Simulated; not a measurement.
# RhV, r2SCAN: a self-consistent calculation at fixed positions

Program: an electronic-structure code (development build), plane waves with its own PAW datasets. The cell is a known structure type with other elements put in, at an estimated volume. It was generated, and needn't be a real material.

## Input

Lengths are in Å, energies in eV and positions fractional. Keys for the starting density, mixing and convergence are left out.

```yaml
crystal:
  lattice:
    - [2.996693, 0.0, 0.0]
    - [0.0, 2.996693, 0.0]
    - [0.0, 0.0, 2.996693]
  atoms:
    - { symbol: Rh, position: [0.0, 0.0, 0.0] }
    - { symbol: V, position: [0.5, 0.5, 0.5] }
kpoints:
  mp_grid: { grid: [6, 6, 6], shift: [0.0, 0.0, 0.0] }
magnetization:
  spin_polarized: false
scf:
  occupations: { method: cold, width: 0.0641 }
  lower_state_search: "off"
hamiltonian:
  pseudopotentials: { kind: paw }
  xc: r2scan
basis:
  ecutwfc: 500
```

## Result

- Free energy: -9332.6608 eV per cell, -4666.3304 eV per atom (its zero depends on the PAW datasets)
- Energy extrapolated to zero smearing: -9332.6615 eV per cell
- Valence electrons: 30
- k-points at the start of the run: 20
- Spin: not polarised

Electrons near each atom are the smooth valence density's integral over a sphere (radii in Å: Rh 1.40, V 1.40). The spheres may overlap, only waves up to 11 Å⁻¹ are summed, and the values aren't ionic charges.

| Atom | Electrons |
|---|---|
| Rh 1 | 16.58 |
| V 2 | 12.45 |

Long-wave Fourier components of the smooth valence density, as the integral over the cell of the density times exp(-iG·r), in electrons:

| h k l | d, Å | Re | Im |
|---|---|---|---|
| 0 0 1 | 2.997 | 2.41 | 0.00 |
| 0 1 0 | 2.997 | 2.41 | 0.00 |
| 1 0 0 | 2.997 | 2.41 | 0.00 |
| 0 1 1 | 2.119 | 13.2 | 0.00 |
| 0 1 -1 | 2.119 | 13.2 | 0.00 |
| 1 0 1 | 2.119 | 13.2 | 0.00 |
| 1 0 -1 | 2.119 | 13.2 | 0.00 |
| 1 1 0 | 2.119 | 13.2 | 0.00 |
| 1 -1 0 | 2.119 | 13.2 | 0.00 |
| 1 1 1 | 1.730 | 0.42 | 0.00 |
| 1 1 -1 | 1.730 | 0.42 | 0.00 |
| 1 -1 1 | 1.730 | 0.42 | 0.00 |
| 1 -1 -1 | 1.730 | 0.42 | 0.00 |
| 0 0 2 | 1.498 | 7.44 | 0.00 |

This state isn't known to be the ground state.
